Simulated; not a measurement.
# ReO6MgSr2, HSE06: a self-consistent calculation at fixed positions

Program: an electronic-structure code (development build), plane waves with its own PAW datasets. The cell is strained, with displaced atoms. It was generated, and needn't be a real material.

## Input

Lengths are in Å, energies in eV and positions fractional. Keys for the starting density, mixing and convergence are left out.

```yaml
crystal:
  lattice:
    - [0.15959, 5.467742, 0.134391]
    - [5.437811, 0.15959, 0.188588]
    - [2.664589, 2.718096, -3.767604]
  atoms:
    - { symbol: Re, position: [0.033021, 0.008457, 0.003643] }
    - { symbol: O, position: [0.236504, 0.238628, 0.998088] }
    - { symbol: O, position: [0.246066, 0.748053, 0.003742] }
    - { symbol: O, position: [0.781505, 0.768263, 0.993099] }
    - { symbol: O, position: [0.727885, 0.242611, 0.014325] }
    - { symbol: Mg, position: [0.484192, 0.520617, 0.004049] }
    - { symbol: O, position: [0.246648, 0.276079, 0.511178] }
    - { symbol: O, position: [0.792612, 0.758428, 0.494557] }
    - { symbol: Sr, position: [0.749263, 0.234767, 0.488963] }
    - { symbol: Sr, position: [0.209624, 0.715059, 0.564568] }
kpoints:
  mp_grid: { grid: [2, 2, 3], shift: [0, 0, 0] }
magnetization:
  spin_polarized: false
scf:
  occupations: { method: methfessel_paxton, width: 0.0281 }
hamiltonian:
  pseudopotentials: { kind: paw }
  xc: hse06
basis:
  ecutwfc: 420
```

## Result

The hybrid ran on the mesh above. Its free energy and density were then corrected to a 4×4×5 mesh, by adding the change that a PBE run showed between the two meshes.

- Free energy: -23297.1048 eV per cell, -2329.7105 eV per atom (its zero depends on the PAW datasets)
- Valence electrons: 81
- k-points at the start of the run: 8
- Spin: not polarised

Electrons near each atom are the smooth valence density's integral over a sphere (radii in Å: Re 1.40, O 0.95, Mg 1.40, Sr 1.40). The spheres may overlap, only waves up to 11 Å⁻¹ are summed, and the values aren't ionic charges.

| Atom | Electrons |
|---|---|
| Re 1 | 15.26 |
| O 2 | 5.96 |
| O 3 | 5.97 |
| O 4 | 5.77 |
| O 5 | 5.75 |
| Mg 6 | 10.52 |
| O 7 | 5.80 |
| O 8 | 5.80 |
| Sr 9 | 8.08 |
| Sr 10 | 8.14 |

Long-wave Fourier components of the smooth valence density, as its integral over the cell times exp(-iG·r), in electrons:

| h k l | d, Å | Re | Im |
|---|---|---|---|
| 0 1 0 | 4.605 | 2.51 | 0.45 |
| 1 0 0 | 4.578 | 6.63 | -2.96 |
| 1 0 1 | 4.385 | 3.82 | -2.74 |
| 0 1 1 | 4.326 | 2.00 | 0.38 |
| 1 1 1 | 3.958 | 15.9 | -6.23 |
| 0 0 1 | 3.919 | 16.5 | 1.43 |
| 1 -1 0 | 3.743 | 15.4 | -0.44 |
| 1 1 0 | 2.907 | 14.5 | 4.03 |
| 2 0 1 | 2.728 | 12.8 | -3.56 |
| 1 -1 1 | 2.726 | 13.2 | -1.25 |
| 0 2 1 | 2.711 | 12.9 | -3.52 |
| 1 -1 -1 | 2.687 | 13.0 | 0.39 |
| 1 1 2 | 2.677 | 13.2 | -0.67 |
| 2 1 1 | 2.428 | -3.63 | -3.79 |

This state isn't known to be the ground state.
